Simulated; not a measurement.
# SrAg3, r2SCAN: a self-consistent calculation at fixed positions

Program: an electronic-structure code (development build), plane waves with its own PAW datasets. The cell is a known structure type with other elements put in, at an estimated volume. It was generated, and needn't be a real material.

## Input

Lengths are in Å, energies in eV and positions fractional. Keys for the starting density, mixing and convergence are left out.

```yaml
crystal:
  lattice:
    - [4.324886, 0.0, 0.0]
    - [0.0, 4.324886, 0.0]
    - [0.0, 0.0, 4.324886]
  atoms:
    - { symbol: Sr, position: [0.0, 0.0, 0.0] }
    - { symbol: Ag, position: [0.0, 0.5, 0.5] }
    - { symbol: Ag, position: [0.5, 0.0, 0.5] }
    - { symbol: Ag, position: [0.5, 0.5, 0.0] }
kpoints:
  mp_grid: { grid: [4, 4, 4], shift: [0.0, 0.0, 0.0] }
magnetization:
  spin_polarized: false
scf:
  occupations: { method: gaussian, width: 0.0265 }
  lower_state_search: "off"
hamiltonian:
  pseudopotentials: { kind: paw }
  xc: r2scan
basis:
  ecutwfc: 500
```

## Result

- Free energy: -26366.5335 eV per cell, -6591.6334 eV per atom (its zero depends on the PAW datasets)
- Energy extrapolated to zero smearing: -26366.5320 eV per cell
- Valence electrons: 67
- k-points at the start of the run: 10
- Spin: not polarised

Electrons near each atom are the smooth valence density's integral over a sphere (radii in Å: Sr 1.40, Ag 1.40). The spheres may overlap, only waves up to 11 Å⁻¹ are summed, and the values aren't ionic charges.

| Atom | Electrons |
|---|---|
| Sr 1 | 8.19 |
| Ag 2 | 18.10 |
| Ag 3 | 18.10 |
| Ag 4 | 18.10 |

Long-wave Fourier components of the smooth valence density, as its integral over the cell times exp(-iG·r), in electrons:

| h k l | d, Å | Re | Im |
|---|---|---|---|
| 0 0 1 | 4.325 | -8.94 | 0.00 |
| 0 1 0 | 4.325 | -8.94 | 0.00 |
| 1 0 0 | 4.325 | -8.94 | 0.00 |
| 0 1 1 | 3.058 | -8.07 | 0.00 |
| 0 1 -1 | 3.058 | -8.07 | 0.00 |
| 1 0 1 | 3.058 | -8.07 | 0.00 |
| 1 0 -1 | 3.058 | -8.07 | 0.00 |
| 1 1 0 | 3.058 | -8.07 | 0.00 |
| 1 -1 0 | 3.058 | -8.07 | 0.00 |
| 1 1 1 | 2.497 | 36.0 | 0.00 |
| 1 1 -1 | 2.497 | 36.0 | 0.00 |
| 1 -1 1 | 2.497 | 36.0 | 0.00 |
| 1 -1 -1 | 2.497 | 36.0 | 0.00 |
| 0 0 2 | 2.162 | 30.5 | 0.00 |

This state isn't known to be the ground state.
